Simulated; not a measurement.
# SCs2Se6, a composed functional: a self-consistent calculation at fixed positions

Program: an electronic-structure code (development build), plane waves with its own PAW datasets. The cell is a known structure type with other elements put in, then strained and with its atoms displaced. It was generated, and needn't be a real material.

## Input

Lengths are in Å, energies in eV and positions fractional. Keys for the starting density, mixing and convergence are left out.

```yaml
crystal:
  lattice:
    - [-0.000766, 5.195791, 5.196133]
    - [5.195318, -0.002444, 5.19781]
    - [5.195523, 5.197673, -0.002648]
  atoms:
    - { symbol: S, position: [0.015583, 0.996426, 0.996908] }
    - { symbol: Cs, position: [0.239069, 0.256418, 0.248701] }
    - { symbol: Cs, position: [0.754906, 0.752643, 0.754795] }
    - { symbol: Se, position: [0.762282, 0.237237, 0.232262] }
    - { symbol: Se, position: [0.236791, 0.764787, 0.237211] }
    - { symbol: Se, position: [0.22969, 0.76518, 0.760321] }
    - { symbol: Se, position: [0.753622, 0.234363, 0.768831] }
    - { symbol: Se, position: [0.231932, 0.238807, 0.765008] }
    - { symbol: Se, position: [0.774594, 0.772619, 0.228841] }
kpoints:
  mp_grid: { grid: [3, 3, 3], shift: [0.0, 0.0, 0.0] }
magnetization:
  spin_polarized: false
scf:
  occupations: { method: fermi_dirac, width: 0.0307 }
  lower_state_search: "off"
hamiltonian:
  pseudopotentials: { kind: paw }
  xc: { exchange: { b88: 0.89, rpbe: 0.11 }, correlation: vwn5 }
basis:
  ecutwfc: 420
```

## Result

- Free energy: -45544.2744 eV per cell, -5060.4749 eV per atom (its zero depends on the PAW datasets)
- Energy extrapolated to zero smearing: -45544.2472 eV per cell
- Valence electrons: 120
- k-points at the start of the run: 14
- Spin: not polarised

Electrons near each atom are the smooth valence density's integral over a sphere (radii in Å: S 1.32, Cs 1.40, Se 1.40). The spheres may overlap, only waves up to 11 Å⁻¹ are summed, and the values aren't ionic charges.

| Atom | Electrons |
|---|---|
| S 1 | 5.43 |
| Cs 2 | 6.74 |
| Cs 3 | 6.74 |
| Se 4 | 14.76 |
| Se 5 | 14.80 |
| Se 6 | 14.79 |
| Se 7 | 14.73 |
| Se 8 | 14.81 |
| Se 9 | 14.79 |

Long-wave Fourier components of the smooth valence density, as its integral over the cell times exp(-iG·r), in electrons:

| h k l | d, Å | Re | Im |
|---|---|---|---|
| 0 0 1 | 6.003 | 13.6 | 0.17 |
| 0 1 0 | 6.003 | 12.9 | -0.02 |
| 1 0 0 | 6.000 | 13.7 | -0.40 |
| 1 1 1 | 5.999 | 11.3 | -0.27 |
| 1 1 0 | 5.198 | 20.8 | 2.70 |
| 1 0 1 | 5.198 | 20.3 | 0.55 |
| 0 1 1 | 5.196 | 20.4 | -0.68 |
| 0 1 -1 | 3.677 | -11.7 | -0.08 |
| 1 0 -1 | 3.675 | -11.6 | 1.95 |
| 1 -1 0 | 3.675 | -12.1 | -1.09 |
| 1 1 2 | 3.675 | -12.1 | -2.25 |
| 1 2 1 | 3.675 | -11.7 | 0.80 |
| 2 1 1 | 3.674 | -11.9 | 1.36 |
| 1 1 -1 | 3.135 | 0.50 | 0.53 |

This state isn't known to be the ground state.
